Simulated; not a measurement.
# Br6Zr2K2, r2SCAN0: a self-consistent calculation at fixed positions

Program: an electronic-structure code (development build), plane waves with its own PAW datasets. The cell is a known structure type with other elements put in, at an estimated volume. It was generated, and needn't be a real material.

## Input

Lengths are in Å, energies in eV and positions fractional. Keys for the starting density, mixing and convergence are left out.

```yaml
crystal:
  lattice:
    - [3.847443, 6.663967, 0.0]
    - [-3.847443, 6.663967, 0.0]
    - [0.0, 0.0, 6.389289]
  atoms:
    - { symbol: Br, position: [0.163, 0.163, 0.25] }
    - { symbol: Br, position: [0.837, 0.326, 0.75] }
    - { symbol: Br, position: [0.674, 0.163, 0.25] }
    - { symbol: Br, position: [0.837, 0.837, 0.75] }
    - { symbol: Br, position: [0.163, 0.674, 0.25] }
    - { symbol: Br, position: [0.326, 0.837, 0.75] }
    - { symbol: Zr, position: [0.0, 0.0, 0.0] }
    - { symbol: Zr, position: [0.0, 0.0, 0.5] }
    - { symbol: K, position: [0.3333, 0.3334, 0.75] }
    - { symbol: K, position: [0.6666, 0.6667, 0.25] }
kpoints:
  mp_grid: { grid: [2, 2, 2], shift: [0, 0, 0] }
magnetization:
  spin_polarized: false
scf:
  occupations: { method: fermi_dirac, width: 0.0262 }
hamiltonian:
  pseudopotentials: { kind: paw }
  xc: r2scan0
basis:
  ecutwfc: 500
```

## Result

The hybrid ran on the mesh above. Its free energy and density were then corrected to a 3×3×3 mesh, by adding the change that an r2SCAN run showed between the two meshes.

- Free energy: -28241.8218 eV per cell, -2824.1822 eV per atom (its zero depends on the PAW datasets)
- Valence electrons: 84
- k-points at the start of the run: 6
- Spin: not polarised

Electrons near each atom are the smooth valence density's integral over a sphere (radii in Å: Br 1.40, Zr 1.40, K 1.40). The spheres may overlap, only waves up to 11 Å⁻¹ are summed, and the values aren't ionic charges.

| Atom | Electrons |
|---|---|
| Br 1 | 6.21 |
| Br 2 | 6.21 |
| Br 3 | 6.21 |
| Br 4 | 6.21 |
| Br 5 | 6.21 |
| Br 6 | 6.21 |
| Zr 7 | 10.11 |
| Zr 8 | 10.11 |
| K 9 | 7.76 |
| K 10 | 7.76 |

Long-wave Fourier components of the smooth valence density, as its integral over the cell times exp(-iG·r), in electrons:

| h k l | d, Å | Re | Im |
|---|---|---|---|
| 1 1 0 | 6.664 | 19.5 | 0.00 |
| 1 0 0 | 6.664 | 19.5 | 0.00 |
| 0 1 0 | 6.664 | 19.5 | 0.00 |
| 1 1 1 | 4.612 | -3.38 | 0.00 |
| 1 1 -1 | 4.612 | 3.38 | 0.00 |
| 0 1 1 | 4.612 | 3.40 | 0.00 |
| 0 1 -1 | 4.612 | -3.40 | 0.00 |
| 1 0 1 | 4.612 | 3.40 | 0.00 |
| 1 0 -1 | 4.612 | -3.40 | 0.00 |
| 2 1 0 | 3.847 | 18.9 | 0.00 |
| 1 2 0 | 3.847 | 18.9 | 0.00 |
| 1 -1 0 | 3.847 | 19.0 | 0.01 |
| 2 2 0 | 3.332 | -2.24 | 0.00 |
| 2 0 0 | 3.332 | -2.21 | 0.00 |

This state isn't known to be the ground state.
